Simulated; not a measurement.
# NaO2Ru, r2SCAN: a self-consistent calculation at fixed positions

Program: an electronic-structure code (development build), plane waves with its own PAW datasets. The cell is a known structure type with other elements put in, at an estimated volume. It was generated, and needn't be a real material.

## Input

Lengths are in Å, energies in eV and positions fractional. Keys for the starting density, mixing and convergence are left out.

```yaml
crystal:
  lattice:
    - [3.105725, 0.0, 0.0]
    - [-1.552862, 2.689639, 0.0]
    - [0.0, -1.793089, 5.190243]
  atoms:
    - { symbol: Na, position: [0.0, 0.0, 0.0] }
    - { symbol: O, position: [0.234, 0.468, 0.702] }
    - { symbol: O, position: [0.766, 0.532, 0.298] }
    - { symbol: Ru, position: [0.5, 0.0, 0.5] }
kpoints:
  mp_grid: { grid: [7, 7, 4], shift: [0.0, 0.0, 0.5] }
magnetization:
  spin_polarized: false
scf:
  occupations: { method: fermi_dirac, width: 0.0616 }
  lower_state_search: "off"
hamiltonian:
  pseudopotentials: { kind: paw }
  xc: r2scan
basis:
  ecutwfc: 500
```

## Result

- Free energy: -8516.3092 eV per cell, -2129.0773 eV per atom (its zero depends on the PAW datasets)
- Energy extrapolated to zero smearing: -8516.2672 eV per cell
- Valence electrons: 37
- k-points at the start of the run: 56
- Spin: not polarised

Electrons near each atom are the smooth valence density's integral over a sphere (radii in Å: Na 1.40, O 0.95, Ru 1.40). The spheres may overlap, only waves up to 11 Å⁻¹ are summed, and the values aren't ionic charges.

| Atom | Electrons |
|---|---|
| Na 1 | 8.50 |
| O 2 | 5.73 |
| O 3 | 5.73 |
| Ru 4 | 15.41 |

Long-wave Fourier components of the smooth valence density, as its integral over the cell times exp(-iG·r), in electrons:

| h k l | d, Å | Re | Im |
|---|---|---|---|
| 0 0 1 | 5.190 | -8.57 | 0.00 |
| 0 1 -1 | 2.650 | -1.38 | 0.00 |
| 1 0 0 | 2.650 | -1.38 | 0.00 |
| 1 -1 0 | 2.650 | -1.38 | 0.00 |
| 0 0 2 | 2.595 | 7.84 | 0.00 |
| 1 0 -1 | 2.542 | 6.57 | 0.00 |
| 1 -1 1 | 2.542 | 6.57 | 0.00 |
| 0 1 0 | 2.542 | 6.57 | 0.00 |
| 0 1 -2 | 2.213 | 18.8 | 0.00 |
| 1 0 1 | 2.213 | 18.8 | 0.00 |
| 1 -1 -1 | 2.213 | 18.8 | 0.00 |
| 0 1 1 | 2.035 | 2.29 | 0.00 |
| 1 -1 2 | 2.035 | 2.29 | 0.00 |
| 1 0 -2 | 2.035 | 2.29 | 0.00 |

This state isn't known to be the ground state.
